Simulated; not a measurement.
# N2Br2H8, PBE: a self-consistent calculation at fixed positions

Program: an electronic-structure code (development build), plane waves with its own PAW datasets. The cell is a slab in vacuum. It was generated, and needn't be a real material.

## Input

Lengths are in Å, energies in eV and positions fractional. Keys for the starting density, mixing and convergence are left out.

```yaml
crystal:
  lattice:
    - [4.10054, 0.0, 0.0]
    - [-0.023048, 6.013752, 0.0]
    - [0.0, 0.0, 23.27089739]
  atoms:
    - { symbol: "N", position: [0.048918, 0.997677, 0.51808547] }
    - { symbol: "N", position: [0.993708, 0.487762, 0.39395665] }
    - { symbol: Br, position: [0.480453, 0.004378, 0.39424536] }
    - { symbol: Br, position: [0.567888, 0.518348, 0.5162704] }
    - { symbol: H, position: [0.162204, 0.009968, 0.55898448] }
    - { symbol: H, position: [0.156218, 0.357504, 0.39567466] }
    - { symbol: H, position: [0.184946, 0.997833, 0.4832814] }
    - { symbol: H, position: [0.150725, 0.649872, 0.39418663] }
    - { symbol: H, position: [0.891838, 0.50402, 0.60604335] }
    - { symbol: H, position: [0.870891, 0.862206, 0.52317335] }
    - { symbol: H, position: [0.863294, 0.500653, 0.43099803] }
    - { symbol: H, position: [0.835669, 0.160814, 0.51371657] }
kpoints:
  mp_grid: { grid: [5, 3, 1], shift: [0.5, 0.5, 0.0] }
magnetization:
  spin_polarized: false
scf:
  occupations: { method: fermi_dirac }
hamiltonian:
  pseudopotentials: { kind: paw }
  xc: pbe
basis:
  ecutwfc: 420
```

## Result

- Free energy: -6460.8484 eV per cell, -538.4040 eV per atom (its zero depends on the PAW datasets)
- Energy extrapolated to zero smearing: -6460.7426 eV per cell
- Valence electrons: 32
- k-points at the start of the run: 8
- Spin: not polarised

Electrons near each atom are the smooth valence density's integral over a sphere (radii in Å: N 1.02, Br 1.40, H 0.66). The spheres may overlap, only waves up to 11 Å⁻¹ are summed, and the values aren't ionic charges.

| Atom | Electrons |
|---|---|
| N 1 | 5.39 |
| N 2 | 5.23 |
| Br 3 | 5.93 |
| Br 4 | 5.91 |
| H 5 | 0.86 |
| H 6 | 0.93 |
| H 7 | 1.00 |
| H 8 | 0.73 |
| H 9 | 0.44 |
| H 10 | 0.81 |
| H 11 | 0.97 |
| H 12 | 0.55 |

Long-wave Fourier components of the smooth valence density, as its integral over the cell times exp(-iG·r), in electrons:

| h k l | d, Å | Re | Im |
|---|---|---|---|
| 0 0 1 | 23.271 | -28.2 | -6.71 |
| 0 0 2 | 11.635 | 18.6 | 9.63 |
| 0 0 3 | 7.757 | -7.69 | -7.12 |
| 0 1 0 | 6.014 | -0.32 | 0.15 |
| 0 1 1 | 5.822 | -0.30 | -0.25 |
| 0 1 -1 | 5.822 | 0.49 | -0.22 |
| 0 0 4 | 5.818 | 0.01 | 0.52 |
| 0 1 2 | 5.342 | 1.19 | 0.19 |
| 0 1 -2 | 5.342 | -0.08 | 0.69 |
| 0 1 3 | 4.753 | -2.15 | 0.12 |
| 0 1 -3 | 4.753 | -0.83 | -1.44 |
| 0 0 5 | 4.654 | 2.24 | 6.95 |
| 0 1 4 | 4.181 | 2.88 | -0.46 |
| 0 1 -4 | 4.181 | 1.89 | 2.00 |

This state isn't known to be the ground state.
